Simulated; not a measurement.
# O3CoRh, PBEsol with spin-orbit coupling: a self-consistent calculation at fixed positions

Program: an electronic-structure code (development build), plane waves with its own PAW datasets. The cell is a known structure type with other elements put in, at an estimated volume. It was generated, and needn't be a real material.

## Input

Lengths are in Å, energies in eV and positions fractional. Keys for the starting density, mixing and convergence are left out.

```yaml
crystal:
  lattice:
    - [3.51309135, 0.0, 0.0]
    - [0.0, 3.51309135, 0.0]
    - [0.0, 0.0, 3.51309135]
  atoms:
    - { symbol: O, position: [0.0, 0.0, 0.5] }
    - { symbol: O, position: [0.5, 0.0, 0.0] }
    - { symbol: O, position: [0.0, 0.5, 0.0] }
    - { symbol: Co, position: [0.5, 0.5, 0.5], spin: 3, spin_axis: [0.4427, -0.47874, 0.75818] }
    - { symbol: Rh, position: [0.0, 0.0, 0.0], spin: 1, spin_axis: [0.4427, -0.47874, 0.75818] }
kpoints:
  mp_grid: { grid: [5, 5, 5], shift: [0.0, 0.0, 0.0] }
magnetization:
  noncollinear: true
  spin_orbit: true
scf:
  occupations: { method: gaussian, width: 0.0411 }
hamiltonian:
  pseudopotentials: { kind: paw_fr }
  xc: pbesol
basis:
  ecutwfc: 420
```

## Result

- Free energy: -13105.8055 eV per cell, -2621.1611 eV per atom (its zero depends on the PAW datasets)
- Energy extrapolated to zero smearing: -13105.8026 eV per cell
- Valence electrons: 52
- k-points at the start of the run: 63
- Spin: spinor wavefunctions
- Total spin moment of the cell: about (0.4, -2.1, 2.4) μB

Electrons near each atom are the smooth valence density's integral over a sphere (radii in Å: O 0.95, Co 1.39, Rh 1.40). The spheres may overlap, only waves up to 11 Å⁻¹ are summed, and the values aren't ionic charges. The spin moments are the program's own, under a smooth weight round each atom that overlaps its neighbours', so an atom can show some of a neighbour's spin and they needn't add up to the total.

| Atom | Electrons | Spin moment (x, y, z), μB |
|---|---|---|
| O 1 | 6.00 | 0.03, -0.18, 0.20 |
| O 2 | 6.00 | 0.04, -0.18, 0.20 |
| O 3 | 6.00 | 0.03, -0.18, 0.20 |
| Co 4 | 15.92 | 0.29, -1.49, 1.66 |
| Rh 5 | 19.52 | 0.04, -0.21, 0.24 |

Long-wave Fourier components of the smooth valence density, as its integral over the cell times exp(-iG·r), in electrons:

| h k l | d, Å | Re | Im |
|---|---|---|---|
| 0 0 1 | 3.513 | 3.18 | 0.00 |
| 0 1 0 | 3.513 | 3.18 | 0.00 |
| 1 0 0 | 3.513 | 3.18 | 0.00 |
| 0 1 1 | 2.484 | 16.2 | 0.00 |
| 0 1 -1 | 2.484 | 16.2 | 0.00 |
| 1 0 1 | 2.484 | 16.2 | 0.00 |
| 1 0 -1 | 2.484 | 16.2 | 0.00 |
| 1 1 0 | 2.484 | 16.2 | 0.00 |
| 1 -1 0 | 2.484 | 16.2 | 0.00 |
| 1 1 1 | 2.028 | -12.2 | 0.00 |
| 1 1 -1 | 2.028 | -12.2 | 0.00 |
| 1 -1 1 | 2.028 | -12.2 | 0.00 |
| 1 -1 -1 | 2.028 | -12.2 | 0.00 |
| 0 0 2 | 1.756 | 21.4 | 0.00 |

This state isn't known to be the ground state.
